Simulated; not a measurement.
# Os4S8, a composed functional: a self-consistent calculation at fixed positions

Program: an electronic-structure code (development build), plane waves with its own PAW datasets. The cell matches entry 1538838 of the Crystallography Open Database, at 1.010 times its volume per atom.

## Input

Lengths are in Å, energies in eV and positions fractional. Keys for the starting density, mixing and convergence are left out.

```yaml
crystal:
  lattice:
    - [5.63746505, 0.0, 0.0]
    - [0.0, 5.63746505, 0.0]
    - [0.0, 0.0, 5.63746505]
  atoms:
    - { symbol: Os, position: [0.0, 0.0, 0.0] }
    - { symbol: Os, position: [0.5, 0.0, 0.5] }
    - { symbol: Os, position: [0.5, 0.5, 0.0] }
    - { symbol: Os, position: [0.0, 0.5, 0.5] }
    - { symbol: S, position: [0.375, 0.375, 0.375] }
    - { symbol: S, position: [0.125, 0.625, 0.875] }
    - { symbol: S, position: [0.875, 0.125, 0.625] }
    - { symbol: S, position: [0.625, 0.875, 0.125] }
    - { symbol: S, position: [0.625, 0.625, 0.625] }
    - { symbol: S, position: [0.875, 0.375, 0.125] }
    - { symbol: S, position: [0.125, 0.875, 0.375] }
    - { symbol: S, position: [0.375, 0.125, 0.875] }
kpoints:
  mp_grid: { grid: [3, 3, 3], shift: [0.5, 0.5, 0.5] }
magnetization:
  spin_polarized: false
scf:
  occupations: { method: fermi_dirac }
  lower_state_search: "off"
hamiltonian:
  pseudopotentials: { kind: paw }
  xc:
    exchange: { pbe: { weight: 1.0, kappa: 0.968, mu: 0.1928 } }
    correlation: lyp
basis:
  ecutwfc: 420
```

## Result

- Free energy: -52528.6532 eV per cell, -4377.3878 eV per atom (its zero depends on the PAW datasets)
- Energy extrapolated to zero smearing: -52528.6303 eV per cell
- Valence electrons: 112
- k-points at the start of the run: 4
- Spin: not polarised

Electrons near each atom are the smooth valence density's integral over a sphere (radii in Å: Os 1.40, S 1.32). The spheres may overlap, only waves up to 11 Å⁻¹ are summed, and the values aren't ionic charges.

| Atom | Electrons |
|---|---|
| Os 1 | 15.31 |
| Os 2 | 15.31 |
| Os 3 | 15.31 |
| Os 4 | 15.31 |
| S 5 | 5.69 |
| S 6 | 5.69 |
| S 7 | 5.69 |
| S 8 | 5.69 |
| S 9 | 5.69 |
| S 10 | 5.69 |
| S 11 | 5.69 |
| S 12 | 5.69 |

Long-wave Fourier components of the smooth valence density, as its integral over the cell times exp(-iG·r), in electrons:

| h k l | d, Å | Re | Im |
|---|---|---|---|
| 1 1 1 | 3.255 | 31.1 | 0.00 |
| 1 1 -1 | 3.255 | 31.1 | 0.00 |
| 1 -1 1 | 3.255 | 31.1 | 0.00 |
| 1 -1 -1 | 3.255 | 31.1 | 0.00 |
| 0 0 2 | 2.819 | 34.1 | 0.00 |
| 0 2 0 | 2.819 | 34.1 | 0.00 |
| 2 0 0 | 2.819 | 34.1 | 0.00 |
| 0 2 1 | 2.521 | 10.2 | 0.00 |
| 0 2 -1 | 2.521 | -10.2 | 0.00 |
| 1 0 2 | 2.521 | 10.2 | 0.00 |
| 1 0 -2 | 2.521 | -10.2 | 0.00 |
| 2 1 0 | 2.521 | 10.2 | 0.00 |
| 2 -1 0 | 2.521 | -10.2 | 0.00 |
| 1 1 2 | 2.301 | -5.74 | 0.00 |

This state isn't known to be the ground state.
